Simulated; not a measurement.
# Cd2Be4O8, r2SCAN: a self-consistent calculation at fixed positions

Program: an electronic-structure code (development build), plane waves with its own PAW datasets. The cell is a slab in vacuum. It was generated, and needn't be a real material.

## Input

Lengths are in Å, energies in eV and positions fractional. Keys for the starting density, mixing and convergence are left out.

```yaml
crystal:
  lattice:
    - [5.956443, 0.0, 0.0]
    - [2.99678, -5.048103, 0.0]
    - [0.0, 0.0, 20.90260151]
  atoms:
    - { symbol: Cd, position: [0.457728, 0.511573, 0.45982209] }
    - { symbol: Cd, position: [0.834651, 0.802476, 0.50568908] }
    - { symbol: Be, position: [0.328583, 0.302132, 0.59335205] }
    - { symbol: Be, position: [0.150944, 0.121363, 0.48444563] }
    - { symbol: Be, position: [0.787981, 0.294538, 0.59059088] }
    - { symbol: Be, position: [0.287752, 0.81149, 0.59030479] }
    - { symbol: O, position: [0.290845, 0.25845, 0.41838725] }
    - { symbol: O, position: [0.773709, 0.809591, 0.40664795] }
    - { symbol: O, position: [0.848404, 0.289872, 0.42041198] }
    - { symbol: O, position: [0.973474, 0.425957, 0.54171477] }
    - { symbol: O, position: [0.44472, 0.477778, 0.5532855] }
    - { symbol: O, position: [0.028011, 0.99245, 0.54331008] }
    - { symbol: O, position: [0.285453, 0.856026, 0.42055533] }
    - { symbol: O, position: [0.408902, 0.996207, 0.54765117] }
kpoints:
  mp_grid: { grid: [4, 4, 1], shift: [0.0, 0.5, 0.0] }
magnetization:
  spin_polarized: false
scf:
  occupations: { method: fermi_dirac, width: 0.1026 }
  lower_state_search: "off"
hamiltonian:
  pseudopotentials: { kind: paw }
  xc: r2scan
efield:
  axis: 3
  dipole_correction: true
  amplitude: 0.28
basis:
  ecutwfc: 500
```

## Result

- Free energy: -21442.0696 eV per cell, -1531.5764 eV per atom (its zero depends on the PAW datasets)
- Energy extrapolated to zero smearing: -21441.9038 eV per cell
- Valence electrons: 96
- k-points at the start of the run: 8
- Spin: not polarised

Electrons near each atom are the smooth valence density's integral over a sphere (radii in Å: Cd 1.40, Be 1.31, O 0.95). The spheres may overlap, only waves up to 11 Å⁻¹ are summed, and the values aren't ionic charges.

| Atom | Electrons |
|---|---|
| Cd 1 | 19.09 |
| Cd 2 | 18.90 |
| Be 3 | 1.97 |
| Be 4 | 2.49 |
| Be 5 | 1.72 |
| Be 6 | 2.45 |
| O 7 | 5.26 |
| O 8 | 5.22 |
| O 9 | 5.30 |
| O 10 | 5.63 |
| O 11 | 5.74 |
| O 12 | 5.76 |
| O 13 | 5.44 |
| O 14 | 5.66 |

Long-wave Fourier components of the smooth valence density, as its integral over the cell times exp(-iG·r), in electrons:

| h k l | d, Å | Re | Im |
|---|---|---|---|
| 0 0 1 | 20.903 | -89.2 | -6.66 |
| 0 0 2 | 10.451 | 71.1 | 11.1 |
| 0 0 3 | 6.968 | -46.8 | -11.6 |
| 0 0 4 | 5.226 | 22.7 | 7.74 |
| 1 1 0 | 5.138 | 4.71 | 6.07 |
| 1 0 0 | 5.122 | -5.07 | 2.71 |
| 0 1 0 | 5.048 | -6.36 | 11.3 |
| 1 1 1 | 4.990 | -4.68 | -8.11 |
| 1 1 -1 | 4.990 | -4.32 | -4.83 |
| 1 0 1 | 4.975 | 4.79 | 0.02 |
| 1 0 -1 | 4.975 | 4.29 | -6.22 |
| 0 1 1 | 4.907 | 6.92 | -9.15 |
| 0 1 -1 | 4.907 | 5.64 | -13.7 |
| 1 1 2 | 4.611 | 4.01 | 11.5 |

This state isn't known to be the ground state.
